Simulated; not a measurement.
# Cu4Dy2Li2, PBE: a self-consistent calculation at fixed positions

Program: an electronic-structure code (development build), plane waves with its own PAW datasets. The cell is a known structure type with other elements put in, at an estimated volume. It was generated, and needn't be a real material.

## Input

Lengths are in Å, energies in eV and positions fractional. Keys for the starting density, mixing and convergence are left out.

```yaml
crystal:
  lattice:
    - [3.87022389, 0.0, 0.0]
    - [1.93511145, -7.86582673, 0.0]
    - [0.0, 0.0, -3.93900789]
  atoms:
    - { symbol: Cu, position: [0.459, 0.082, 0.75], spin: 1.0 }
    - { symbol: Cu, position: [0.541, 0.918, 0.25], spin: -1.0 }
    - { symbol: Dy, position: [0.099, 0.802, 0.75], spin: 5.0 }
    - { symbol: Dy, position: [0.901, 0.198, 0.25], spin: -5.0 }
    - { symbol: Cu, position: [0.754, 0.492, 0.75], spin: 1.0 }
    - { symbol: Cu, position: [0.246, 0.508, 0.25], spin: -1.0 }
    - { symbol: Li, position: [0.316, 0.368, 0.75] }
    - { symbol: Li, position: [0.684, 0.632, 0.25] }
kpoints:
  mp_grid: { grid: [5, 3, 5], shift: [0.0, 0.0, 0.5] }
magnetization:
  spin_polarized: true
scf:
  occupations: { method: cold, width: 0.0453 }
hamiltonian:
  pseudopotentials: { kind: paw }
  xc: pbe
basis:
  ecutwfc: 420
```

## Result

- Free energy: -48120.0329 eV per cell, -6015.0041 eV per atom (its zero depends on the PAW datasets)
- Energy extrapolated to zero smearing: -48120.0352 eV per cell
- Valence electrons: 122
- k-points at the start of the run: 24
- Spin: collinear
- Total spin moment of the cell: about 0.0 μB

Electrons near each atom are the smooth valence density's integral over a sphere (radii in Å: Cu 1.40, Dy 1.40, Li 1.40). The spheres may overlap, only waves up to 11 Å⁻¹ are summed, and the values aren't ionic charges. The spin moments are the program's own, from other spheres that don't overlap.

| Atom | Electrons | Spin moment, μB |
|---|---|---|
| Cu 1 | 18.76 | 0.00 |
| Cu 2 | 18.76 | 0.00 |
| Dy 3 | 17.87 | 4.65 |
| Dy 4 | 17.87 | -4.65 |
| Cu 5 | 18.64 | 0.00 |
| Cu 6 | 18.64 | 0.00 |
| Li 7 | 3.72 | 0.00 |
| Li 8 | 3.72 | 0.00 |

Long-wave Fourier components of the smooth valence density, as its integral over the cell times exp(-iG·r), in electrons:

| h k l | d, Å | Re | Im |
|---|---|---|---|
| 0 1 0 | 7.866 | 3.39 | 0.00 |
| 0 2 0 | 3.933 | 24.8 | 0.00 |
| 1 0 0 | 3.758 | -8.15 | 0.00 |
| 1 1 0 | 3.758 | -8.15 | 0.00 |
| 0 1 1 | 3.522 | -6.44 | 0.00 |
| 0 1 -1 | 3.522 | 6.44 | 0.00 |
| 1 2 0 | 3.114 | -27.3 | 0.00 |
| 1 -1 0 | 3.114 | -27.3 | 0.00 |
| 0 2 1 | 2.783 | 3.14 | 0.00 |
| 0 2 -1 | 2.783 | -3.14 | 0.00 |
| 1 0 1 | 2.719 | -3.76 | 0.00 |
| 1 0 -1 | 2.719 | 3.76 | 0.00 |
| 1 1 1 | 2.719 | 3.76 | 0.00 |
| 1 1 -1 | 2.719 | -3.76 | 0.00 |

This state isn't known to be the ground state. An open f shell has many self-consistent states, and a run often ends in a higher one.
